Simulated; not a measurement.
# Ti2Cs4Cl12, r2SCAN: a self-consistent calculation at fixed positions

Program: an electronic-structure code (development build), plane waves with its own PAW datasets. The cell is strained, with displaced atoms. It was generated, and needn't be a real material.

## Input

Lengths are in Å, energies in eV and positions fractional. Keys for the starting density, mixing and convergence are left out.

```yaml
crystal:
  lattice:
    - [-5.013408, -0.051181, 5.256114]
    - [4.999048, 0.09637, 5.241754]
    - [0.147552, 9.841487, 0.045189]
  atoms:
    - { symbol: Ti, position: [0.994935, 0.007324, 0.993836] }
    - { symbol: Ti, position: [0.496036, 0.50083, 0.506013] }
    - { symbol: Cs, position: [0.991766, 0.490649, 0.252196] }
    - { symbol: Cs, position: [0.495638, 0.995953, 0.748226] }
    - { symbol: Cs, position: [0.000511, 0.500105, 0.75121] }
    - { symbol: Cs, position: [0.504428, 0.997064, 0.252575] }
    - { symbol: Cl, position: [0.274997, 0.734372, 0.49618] }
    - { symbol: Cl, position: [0.768618, 0.223536, 0.001037] }
    - { symbol: Cl, position: [0.001873, 0.007191, 0.228951] }
    - { symbol: Cl, position: [0.499346, 0.502696, 0.725369] }
    - { symbol: Cl, position: [0.230083, 0.771606, 0.99638] }
    - { symbol: Cl, position: [0.723713, 0.27291, 0.499111] }
    - { symbol: Cl, position: [0.999428, 0.993203, 0.766502] }
    - { symbol: Cl, position: [0.499002, 0.495853, 0.268187] }
    - { symbol: Cl, position: [0.235681, 0.231861, 0.004748] }
    - { symbol: Cl, position: [0.730071, 0.727321, 0.497232] }
    - { symbol: Cl, position: [0.273941, 0.269586, 0.500557] }
    - { symbol: Cl, position: [0.771598, 0.77065, 0.99829] }
kpoints:
  mp_grid: { grid: [3, 3, 2], shift: [0.0, 0.5, 0.5] }
magnetization:
  spin_polarized: false
scf:
  occupations: { method: fermi_dirac }
  lower_state_search: "off"
hamiltonian:
  pseudopotentials: { kind: paw }
  xc: r2scan
basis:
  ecutwfc: 500
```

## Result

- Free energy: -40792.8664 eV per cell, -2266.2704 eV per atom (its zero depends on the PAW datasets)
- Energy extrapolated to zero smearing: -40792.8664 eV per cell
- Valence electrons: 144
- k-points at the start of the run: 9
- Spin: not polarised

Electrons near each atom are the smooth valence density's integral over a sphere (radii in Å: Ti 1.40, Cs 1.40, Cl 1.28). The spheres may overlap, only waves up to 11 Å⁻¹ are summed, and the values aren't ionic charges.

| Atom | Electrons |
|---|---|
| Ti 1 | 11.13 |
| Ti 2 | 11.25 |
| Cs 3 | 6.69 |
| Cs 4 | 6.69 |
| Cs 5 | 6.69 |
| Cs 6 | 6.69 |
| Cl 7 | 6.28 |
| Cl 8 | 6.29 |
| Cl 9 | 6.26 |
| Cl 10 | 6.32 |
| Cl 11 | 6.25 |
| Cl 12 | 6.28 |
| Cl 13 | 6.28 |
| Cl 14 | 6.26 |
| Cl 15 | 6.24 |
| Cl 16 | 6.25 |
| Cl 17 | 6.26 |
| Cl 18 | 6.25 |

Long-wave Fourier components of the smooth valence density, as the integral over the cell of the density times exp(-iG·r), in electrons:

| h k l | d, Å | Re | Im |
|---|---|---|---|
| 0 0 1 | 9.838 | -0.49 | 0.44 |
| 1 0 0 | 7.255 | -0.83 | 0.26 |
| 0 1 0 | 7.233 | 0.23 | -0.52 |
| 0 1 1 | 5.906 | 27.8 | -0.35 |
| 1 0 -1 | 5.882 | 28.9 | 0.29 |
| 1 0 1 | 5.796 | 29.9 | 0.59 |
| 0 1 -1 | 5.752 | 30.2 | -0.58 |
| 1 1 0 | 5.249 | 18.5 | -0.42 |
| 1 -1 0 | 5.005 | 18.8 | 0.74 |
| 0 0 2 | 4.919 | 18.6 | 0.02 |
| 1 1 1 | 4.648 | -0.77 | 1.08 |
| 1 1 -1 | 4.614 | 0.57 | -0.34 |
| 1 -1 -1 | 4.515 | -0.52 | 0.39 |
| 1 -1 1 | 4.408 | 0.40 | 1.38 |

This state isn't known to be the ground state.
